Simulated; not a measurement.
# VF3, r2SCAN: a self-consistent calculation at fixed positions

Program: an electronic-structure code (development build), plane waves with its own PAW datasets. The cell is a known structure type with other elements put in, at an estimated volume. It was generated, and needn't be a real material.

## Input

Lengths are in Å, energies in eV and positions fractional. Keys for the starting density, mixing and convergence are left out.

```yaml
crystal:
  lattice:
    - [3.93917947, 0.0, 0.0]
    - [0.0, 3.93917947, 0.0]
    - [0.0, 0.0, 3.93917947]
  atoms:
    - { symbol: V, position: [0.0, 0.0, 0.0], spin: 2.0 }
    - { symbol: F, position: [0.5, 0.0, 0.0] }
    - { symbol: F, position: [0.0, 0.5, 0.0] }
    - { symbol: F, position: [0.0, 0.0, 0.5] }
kpoints:
  mp_grid: { grid: [5, 5, 5], shift: [0.0, 0.0, 0.0] }
magnetization:
  spin_polarized: true
scf:
  occupations: { method: fermi_dirac, width: 0.0317 }
hamiltonian:
  pseudopotentials: { kind: paw }
  xc: r2scan
basis:
  ecutwfc: 500
```

## Result

- Free energy: -5350.5598 eV per cell, -1337.6400 eV per atom (its zero depends on the PAW datasets)
- Energy extrapolated to zero smearing: -5350.5586 eV per cell
- Valence electrons: 34
- k-points at the start of the run: 63 (the crystal's symmetry wasn't imposed)
- Spin: collinear
- Total spin moment of the cell: about 2.0 μB

Electrons near each atom are the smooth valence density's integral over a sphere (radii in Å: V 1.40, F 0.96). The spheres may overlap, only waves up to 11 Å⁻¹ are summed, and the values aren't ionic charges. The spin moments are the program's own, from other spheres that don't overlap.

| Atom | Electrons | Spin moment, μB |
|---|---|---|
| V 1 | 12.52 | 1.57 |
| F 2 | 6.76 | 0.02 |
| F 3 | 6.76 | 0.02 |
| F 4 | 6.76 | 0.02 |

Long-wave Fourier components of the smooth valence density, as the integral over the cell of the density times exp(-iG·r), in electrons:

| h k l | d, Å | Re | Im |
|---|---|---|---|
| 0 0 1 | 3.939 | 15.6 | 0.00 |
| 0 1 0 | 3.939 | 15.6 | 0.00 |
| 1 0 0 | 3.939 | 15.6 | 0.00 |
| 0 1 1 | 2.785 | 2.50 | 0.00 |
| 0 1 -1 | 2.785 | 2.41 | 0.00 |
| 1 0 1 | 2.785 | 2.50 | 0.00 |
| 1 0 -1 | 2.785 | 2.41 | 0.00 |
| 1 1 0 | 2.785 | 2.50 | 0.00 |
| 1 -1 0 | 2.785 | 2.41 | 0.00 |
| 1 1 1 | 2.274 | -7.00 | 0.00 |
| 1 1 -1 | 2.274 | -7.06 | 0.00 |
| 1 -1 1 | 2.274 | -7.06 | 0.00 |
| 1 -1 -1 | 2.274 | -7.06 | 0.00 |
| 0 0 2 | 1.970 | 17.5 | 0.00 |

This state isn't known to be the ground state.
